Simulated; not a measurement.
# Eu2N2O6, PBE: a self-consistent calculation at fixed positions

Program: an electronic-structure code (development build), plane waves with its own PAW datasets. The cell is a known structure type with other elements put in, then strained and with its atoms displaced. It was generated, and needn't be a real material.

## Input

Lengths are in Å, energies in eV and positions fractional. Keys for the starting density, mixing and convergence are left out.

```yaml
crystal:
  lattice:
    - [5.130262, 0.037932, 0.015766]
    - [-2.532281, 4.438169, 0.084117]
    - [-2.537151, 1.581489, 5.382159]
  atoms:
    - { symbol: Eu, position: [0.976663, 0.009759, 0.973695] }
    - { symbol: Eu, position: [0.515011, 0.519737, 0.484668] }
    - { symbol: "N", position: [0.283996, 0.78945, 0.715426] }
    - { symbol: "N", position: [0.763266, 0.271015, 0.27481] }
    - { symbol: O, position: [0.514795, 0.746037, 0.75418] }
    - { symbol: O, position: [0.272901, 0.031289, 0.770458] }
    - { symbol: O, position: [0.976207, 0.504575, 0.739625] }
    - { symbol: O, position: [0.494726, 0.242986, 0.248013] }
    - { symbol: O, position: [0.757703, 0.944808, 0.264424] }
    - { symbol: O, position: [0.027664, 0.53148, 0.253467] }
kpoints:
  mp_grid: { grid: [4, 4, 4], shift: [0.5, 0.0, 0.0] }
magnetization:
  spin_polarized: false
scf:
  occupations: { method: fermi_dirac }
  lower_state_search: "off"
hamiltonian:
  pseudopotentials: { kind: paw }
  xc: pbe
basis:
  ecutwfc: 420
```

## Result

- Free energy: -21687.6742 eV per cell, -2168.7674 eV per atom (its zero depends on the PAW datasets)
- Energy extrapolated to zero smearing: -21686.9475 eV per cell
- Valence electrons: 80
- k-points at the start of the run: 32
- Spin: not polarised

Electrons near each atom are the smooth valence density's integral over a sphere (radii in Å: Eu 1.40, N 1.02, O 0.95). The spheres may overlap, only waves up to 11 Å⁻¹ are summed, and the values aren't ionic charges.

| Atom | Electrons |
|---|---|
| Eu 1 | 14.91 |
| Eu 2 | 15.02 |
| N 3 | 5.85 |
| N 4 | 5.76 |
| O 5 | 6.14 |
| O 6 | 5.76 |
| O 7 | 5.69 |
| O 8 | 6.00 |
| O 9 | 5.67 |
| O 10 | 5.85 |

Long-wave Fourier components of the smooth valence density, as its integral over the cell times exp(-iG·r), in electrons:

| h k l | d, Å | Re | Im |
|---|---|---|---|
| 0 0 1 | 5.356 | -1.85 | 0.81 |
| 1 0 0 | 4.339 | -0.99 | 3.35 |
| 1 -1 -1 | 4.277 | 1.27 | 1.42 |
| 0 1 0 | 4.246 | 0.45 | 2.64 |
| 0 1 1 | 3.966 | 10.5 | 1.43 |
| 1 0 -1 | 3.866 | 7.64 | -1.41 |
| 1 -1 0 | 3.845 | 8.54 | 1.00 |
| 1 0 1 | 3.028 | 31.1 | 0.62 |
| 1 -1 -2 | 2.996 | 31.1 | -2.57 |
| 0 1 -1 | 2.922 | 30.0 | -5.38 |
| 0 0 2 | 2.678 | -12.2 | 5.70 |
| 0 1 2 | 2.659 | 1.53 | 2.05 |
| 1 1 0 | 2.586 | 10.7 | -1.82 |
| 1 -1 1 | 2.579 | 1.21 | 0.61 |

This state isn't known to be the ground state.
